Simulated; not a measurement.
# Hg4Cu2Hf2, r2SCAN: a self-consistent calculation at fixed positions

Program: an electronic-structure code (development build), plane waves with its own PAW datasets. The cell is strained, with displaced atoms. It was generated, and needn't be a real material.

## Input

Lengths are in Å, energies in eV and positions fractional. Keys for the starting density, mixing and convergence are left out.

```yaml
crystal:
  lattice:
    - [-3.235103, -0.023813, 3.339227]
    - [3.338702, 0.008053, 3.442825]
    - [0.031866, 6.758525, -0.01576]
  atoms:
    - { symbol: Hg, position: [0.977096, 0.018895, 0.026521] }
    - { symbol: Hg, position: [0.481946, 0.538693, 0.495567] }
    - { symbol: Hg, position: [0.045806, 0.4658, 0.739212] }
    - { symbol: Hg, position: [0.495244, 0.992672, 0.242404] }
    - { symbol: Cu, position: [0.008568, 0.038602, 0.512562] }
    - { symbol: Cu, position: [0.495436, 0.48994, 0.022995] }
    - { symbol: Hf, position: [0.008397, 0.487981, 0.300428] }
    - { symbol: Hf, position: [0.449631, 0.004307, 0.737497] }
kpoints:
  mp_grid: { grid: [4, 4, 3], shift: [0.5, 0.5, 0.5] }
magnetization:
  spin_polarized: false
scf:
  occupations: { method: gaussian, width: 0.1038 }
  lower_state_search: "off"
hamiltonian:
  pseudopotentials: { kind: paw }
  xc: r2scan
basis:
  ecutwfc: 500
```

## Result

- Free energy: -100037.4292 eV per cell, -12504.6787 eV per atom (its zero depends on the PAW datasets)
- Energy extrapolated to zero smearing: -100037.4182 eV per cell
- Valence electrons: 170
- k-points at the start of the run: 24
- Spin: not polarised

Electrons near each atom are the smooth valence density's integral over a sphere (radii in Å: Hg 1.40, Cu 1.40, Hf 1.40). The spheres may overlap, only waves up to 11 Å⁻¹ are summed, and the values aren't ionic charges.

| Atom | Electrons |
|---|---|
| Hg 1 | 18.76 |
| Hg 2 | 19.00 |
| Hg 3 | 18.80 |
| Hg 4 | 18.73 |
| Cu 5 | 18.71 |
| Cu 6 | 18.39 |
| Hf 7 | 23.96 |
| Hf 8 | 23.87 |

Long-wave Fourier components of the smooth valence density, as its integral over the cell times exp(-iG·r), in electrons:

| h k l | d, Å | Re | Im |
|---|---|---|---|
| 0 0 1 | 6.758 | -9.94 | -3.58 |
| 0 1 0 | 4.793 | 0.34 | -8.13 |
| 1 0 0 | 4.647 | 0.35 | -13.8 |
| 0 1 1 | 3.917 | 6.95 | 9.21 |
| 0 1 -1 | 3.903 | 1.09 | -12.6 |
| 1 0 -1 | 3.847 | -18.3 | 12.4 |
| 1 0 1 | 3.811 | 0.17 | -1.85 |
| 1 1 0 | 3.390 | -6.58 | -10.4 |
| 0 0 2 | 3.379 | -4.06 | -5.51 |
| 1 -1 0 | 3.286 | -4.92 | 13.3 |
| 1 1 -1 | 3.036 | 4.20 | 11.5 |
| 1 1 1 | 3.024 | 10.7 | 4.50 |
| 1 -1 -1 | 2.966 | 4.59 | -3.38 |
| 1 -1 1 | 2.944 | 9.58 | -6.58 |

This state isn't known to be the ground state.
